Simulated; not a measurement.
# O, PBE: a self-consistent calculation at fixed positions

Program: an electronic-structure code (development build), plane waves with its own PAW datasets. The system is an isolated atom, molecule or cluster in a periodic box.

## Input

Lengths are in Å, energies in eV and positions fractional. Keys for the starting density, mixing and convergence are left out.

```yaml
crystal:
  lattice:
    - [8.092989, 0.0, 0.0]
    - [0.0, 7.913938, 0.0]
    - [0.0, 0.0, 7.955841]
  atoms:
    - { symbol: O, position: [0.5, 0.5, 0.5], spin: 2.0 }
kpoints:
  mp_grid: { grid: [1, 1, 1], shift: [0.0, 0.0, 0.0] }
magnetization:
  spin_polarized: true
scf:
  occupations: { method: gaussian, width: 0.141 }
hamiltonian:
  pseudopotentials: { kind: paw }
  xc: pbe
basis:
  ecutwfc: 420
```

## Result

- Free energy: -561.8428 eV per cell, -561.8428 eV per atom (its zero depends on the PAW datasets)
- Energy extrapolated to zero smearing: -561.8428 eV per cell
- Valence electrons: 6
- k-points at the start of the run: 1 (the crystal's symmetry wasn't imposed)
- Spin: collinear
- Total spin moment of the cell: about 2.0 μB

Electrons near each atom are the smooth valence density's integral over a sphere (radii in Å: O 0.95). The spheres may overlap, only waves up to 11 Å⁻¹ are summed, and the values aren't ionic charges. The spin moments are the program's own, from other spheres that don't overlap.

| Atom | Electrons | Spin moment, μB |
|---|---|---|
| O 1 | 5.02 | 2.00 |

Long-wave Fourier components of the smooth valence density, as its integral over the cell times exp(-iG·r), in electrons:

| h k l | d, Å | Re | Im |
|---|---|---|---|
| 1 0 0 | 8.093 | -5.69 | 0.00 |
| 0 0 1 | 7.956 | -5.68 | 0.00 |
| 0 1 0 | 7.914 | -5.67 | 0.00 |
| 1 0 1 | 5.673 | 5.44 | 0.00 |
| 1 0 -1 | 5.673 | 5.34 | 0.00 |
| 1 1 0 | 5.658 | 5.33 | 0.00 |
| 1 -1 0 | 5.658 | 5.43 | 0.00 |
| 0 1 1 | 5.611 | 5.42 | 0.00 |
| 0 1 -1 | 5.611 | 5.33 | 0.00 |
| 1 1 1 | 4.611 | -5.15 | 0.00 |
| 1 1 -1 | 4.611 | -4.98 | 0.00 |
| 1 -1 1 | 4.611 | -5.16 | 0.00 |
| 1 -1 -1 | 4.611 | -5.16 | 0.00 |
| 2 0 0 | 4.046 | 4.88 | 0.00 |

This state isn't known to be the ground state.
